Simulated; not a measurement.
# S2GdY, HSE06: a self-consistent calculation at fixed positions

Program: an electronic-structure code (development build), plane waves with its own PAW datasets. The cell is a known structure type with other elements put in, then strained and with its atoms displaced. It was generated, and needn't be a real material.

## Input

Lengths are in Å, energies in eV and positions fractional. Keys for the starting density, mixing and convergence are left out.

```yaml
crystal:
  lattice:
    - [1.822048, 3.495965, 0.035339]
    - [-1.903913, 3.54323, -0.092701]
    - [0.256868, -2.405779, 6.899192]
  atoms:
    - { symbol: S, position: [0.238352, 0.208588, 0.710501], spin: 0.0 }
    - { symbol: S, position: [0.759908, 0.730403, 0.297715], spin: 0.0 }
    - { symbol: Gd, position: [0.550398, 0.472113, 0.515548], spin: 7.0 }
    - { symbol: "Y", position: [0.940992, 0.057436, 0.996216], spin: 0.0 }
kpoints:
  mp_grid: { grid: [3, 3, 2], shift: [0, 0, 0] }
magnetization:
  spin_polarized: true
scf:
  occupations: { method: fermi_dirac }
hamiltonian:
  pseudopotentials: { kind: paw }
  xc: hse06
basis:
  ecutwfc: 420
```

## Result

The hybrid ran on the mesh above. Its free energy and density were then corrected to a 6×6×3 mesh, by adding the change that a PBE run showed between the two meshes.

- Free energy: -14998.3221 eV per cell, -3749.5805 eV per atom (its zero depends on the PAW datasets)
- Valence electrons: 41
- k-points at the start of the run: 10
- Spin: collinear
- Total spin moment of the cell: about 7.0 μB

Electrons near each atom are the smooth valence density's integral over a sphere (radii in Å: S 1.32, Gd 1.40, Y 1.40). The spheres may overlap, only waves up to 11 Å⁻¹ are summed, and the values aren't ionic charges. The spin moments are the program's own, from other spheres that don't overlap.

| Atom | Electrons | Spin moment, μB |
|---|---|---|
| S 1 | 5.58 | -0.03 |
| S 2 | 5.49 | -0.02 |
| Gd 3 | 15.91 | 6.96 |
| Y 4 | 8.77 | -0.05 |

Long-wave Fourier components of the smooth valence density, as its integral over the cell times exp(-iG·r), in electrons:

| h k l | d, Å | Re | Im |
|---|---|---|---|
| 0 0 1 | 6.867 | -9.33 | 1.85 |
| 1 1 -1 | 3.477 | -4.72 | 0.58 |
| 0 0 2 | 3.434 | 11.8 | -1.64 |
| 1 1 0 | 3.314 | 10.9 | -2.82 |
| 0 1 0 | 3.244 | -5.28 | -3.82 |
| 1 0 0 | 3.243 | -4.90 | 5.55 |
| 0 1 -1 | 3.224 | 10.1 | -0.41 |
| 1 0 -1 | 3.060 | 9.88 | -0.64 |
| 1 1 -2 | 2.926 | 19.8 | 1.49 |
| 1 0 1 | 2.819 | 17.8 | -2.19 |
| 0 1 1 | 2.709 | 17.7 | -0.07 |
| 0 1 -2 | 2.675 | -2.59 | -4.72 |
| 1 1 1 | 2.655 | -2.81 | 2.64 |
| 1 0 -2 | 2.493 | -3.06 | 2.51 |

This state isn't known to be the ground state.
